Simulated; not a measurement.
# Cs2Er2S4, r2SCAN +U: a self-consistent calculation at fixed positions

Program: an electronic-structure code (development build), plane waves with its own PAW datasets. The cell is a known structure type with other elements put in, at an estimated volume. It was generated, and needn't be a real material.

## Input

Lengths are in Å, energies in eV and positions fractional. Keys for the starting density, mixing and convergence are left out.

```yaml
crystal:
  lattice:
    - [2.154885, 3.732368, 0.0]
    - [-4.30977, 7.464736, 0.0]
    - [-2.154885, 1.244119, 7.11459]
  symmetry: { detect: false, time_reversal: true }
  atoms:
    - { symbol: Cs, position: [0.0, 0.0, 0.0] }
    - { symbol: Cs, position: [0.0, 0.5, 0.0] }
    - { symbol: Er, position: [0.5, 0.0, 0.5], spin: 3.0 }
    - { symbol: Er, position: [0.5, 0.5, 0.5], spin: 3.0 }
    - { symbol: S, position: [0.24332, 0.25668, 0.72996] }
    - { symbol: S, position: [0.24332, 0.75668, 0.72996] }
    - { symbol: S, position: [0.75668, 0.24332, 0.27004] }
    - { symbol: S, position: [0.75668, 0.74332, 0.27004] }
kpoints:
  mp_grid: { grid: [5, 3, 3], shift: [0.5, 0.0, 0.0] }
magnetization:
  spin_polarized: true
scf:
  occupations: { method: fermi_dirac }
  lower_state_search: standard
hamiltonian:
  pseudopotentials: { kind: paw }
  xc: r2scan
  hubbard:
    projectors: atomic
    sites: [{ species: Er, l: f, u_eff: 4.26 }]
    double_counting: amf
basis:
  ecutwfc: 500
```

## Result

- Free energy: -39215.2640 eV per cell, -4901.9080 eV per atom (its zero depends on the PAW datasets)
- Energy extrapolated to zero smearing: -39215.2640 eV per cell
- Valence electrons: 86
- k-points at the start of the run: 23
- Spin: collinear
- Total spin moment of the cell: about 0.0 μB

Electrons near each atom are the smooth valence density's integral over a sphere (radii in Å: Cs 1.40, Er 1.40, S 1.32). The spheres may overlap, only waves up to 11 Å⁻¹ are summed, and the values aren't ionic charges. The spin moments are the program's own, from other spheres that don't overlap.

| Atom | Electrons | Spin moment, μB |
|---|---|---|
| Cs 1 | 6.78 | 0.00 |
| Cs 2 | 6.78 | 0.00 |
| Er 3 | 19.50 | 3.03 |
| Er 4 | 19.50 | -3.03 |
| S 5 | 5.33 | 0.01 |
| S 6 | 5.33 | -0.01 |
| S 7 | 5.33 | -0.01 |
| S 8 | 5.33 | 0.01 |

Long-wave Fourier components of the smooth valence density, as the integral over the cell of the density times exp(-iG·r), in electrons:

| h k l | d, Å | Re | Im |
|---|---|---|---|
| 0 0 1 | 7.115 | -27.9 | 0.00 |
| 0 2 1 | 3.677 | -22.8 | 0.00 |
| 1 0 0 | 3.677 | -22.8 | 0.00 |
| 1 2 0 | 3.677 | -22.8 | 0.00 |
| 0 0 2 | 3.557 | 26.2 | 0.00 |
| 0 2 0 | 3.523 | 25.6 | 0.00 |
| 1 0 -1 | 3.523 | 25.6 | 0.00 |
| 1 2 1 | 3.523 | 25.6 | 0.00 |
| 1 2 -1 | 3.058 | 46.2 | 0.00 |
| 0 2 2 | 3.058 | 46.2 | 0.00 |
| 1 0 1 | 3.058 | 46.2 | 0.00 |
| 0 2 -1 | 2.810 | -20.2 | 0.00 |
| 1 0 -2 | 2.810 | -20.1 | 0.00 |
| 1 2 2 | 2.810 | -20.2 | 0.00 |

This state isn't known to be the ground state. An open f shell has many self-consistent states, and a run often ends in a higher one.
